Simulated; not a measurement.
# Co3S2Sn2, r2SCAN: a self-consistent calculation at fixed positions

Program: an electronic-structure code (development build), plane waves with its own PAW datasets. The cell matches entry 1528948 of the Crystallography Open Database, at 0.975 times its volume per atom.

## Input

Lengths are in Å, energies in eV and positions fractional. Keys for the starting density, mixing and convergence are left out.

```yaml
crystal:
  lattice:
    - [2.656099, 4.600494, 0.0]
    - [-2.656099, 4.600494, 0.0]
    - [0.0, -3.066993, 4.33888]
  atoms:
    - { symbol: Co, position: [0.0, 0.0, 0.5] }
    - { symbol: Co, position: [0.5, 0.0, 0.5] }
    - { symbol: Co, position: [0.0, 0.5, 0.5] }
    - { symbol: S, position: [0.283, 0.283, 0.849] }
    - { symbol: S, position: [0.717, 0.717, 0.151] }
    - { symbol: Sn, position: [0.5, 0.5, 0.5] }
    - { symbol: Sn, position: [0.0, 0.0, 0.0] }
kpoints:
  mp_grid: { grid: [4, 4, 4], shift: [0.0, 0.0, 0.0] }
magnetization:
  spin_polarized: false
scf:
  occupations: { method: tetrahedron }
  lower_state_search: "off"
hamiltonian:
  pseudopotentials: { kind: paw }
  xc: r2scan
basis:
  ecutwfc: 500
```

## Result

- Free energy: -29285.4044 eV per cell, -4183.6292 eV per atom (its zero depends on the PAW datasets)
- Valence electrons: 91
- k-points at the start of the run: 13
- Spin: not polarised

Electrons near each atom are the smooth valence density's integral over a sphere (radii in Å: Co 1.39, S 1.32, Sn 1.40). The spheres may overlap, only waves up to 11 Å⁻¹ are summed, and the values aren't ionic charges.

| Atom | Electrons |
|---|---|
| Co 1 | 17.31 |
| Co 2 | 17.31 |
| Co 3 | 17.31 |
| S 4 | 5.69 |
| S 5 | 5.69 |
| Sn 6 | 12.33 |
| Sn 7 | 12.29 |

Long-wave Fourier components of the smooth valence density, as its integral over the cell times exp(-iG·r), in electrons:

| h k l | d, Å | Re | Im |
|---|---|---|---|
| 0 0 1 | 4.339 | -39.2 | 0.00 |
| 0 1 0 | 4.338 | 12.9 | 0.00 |
| 1 0 0 | 4.338 | 12.9 | 0.00 |
| 1 1 -1 | 4.338 | 12.9 | 0.00 |
| 0 1 -1 | 3.757 | -1.15 | 0.00 |
| 1 0 -1 | 3.757 | -1.15 | 0.00 |
| 1 1 0 | 3.757 | -1.15 | 0.00 |
| 0 1 1 | 2.657 | 5.43 | 0.00 |
| 1 0 1 | 2.657 | 5.43 | 0.00 |
| 1 1 -2 | 2.657 | 5.43 | 0.00 |
| 1 2 -1 | 2.656 | 6.73 | 0.00 |
| 1 -1 0 | 2.656 | 6.73 | 0.00 |
| 2 1 -1 | 2.656 | 6.73 | 0.00 |
| 0 1 -2 | 2.266 | 8.07 | 0.00 |

This state isn't known to be the ground state.
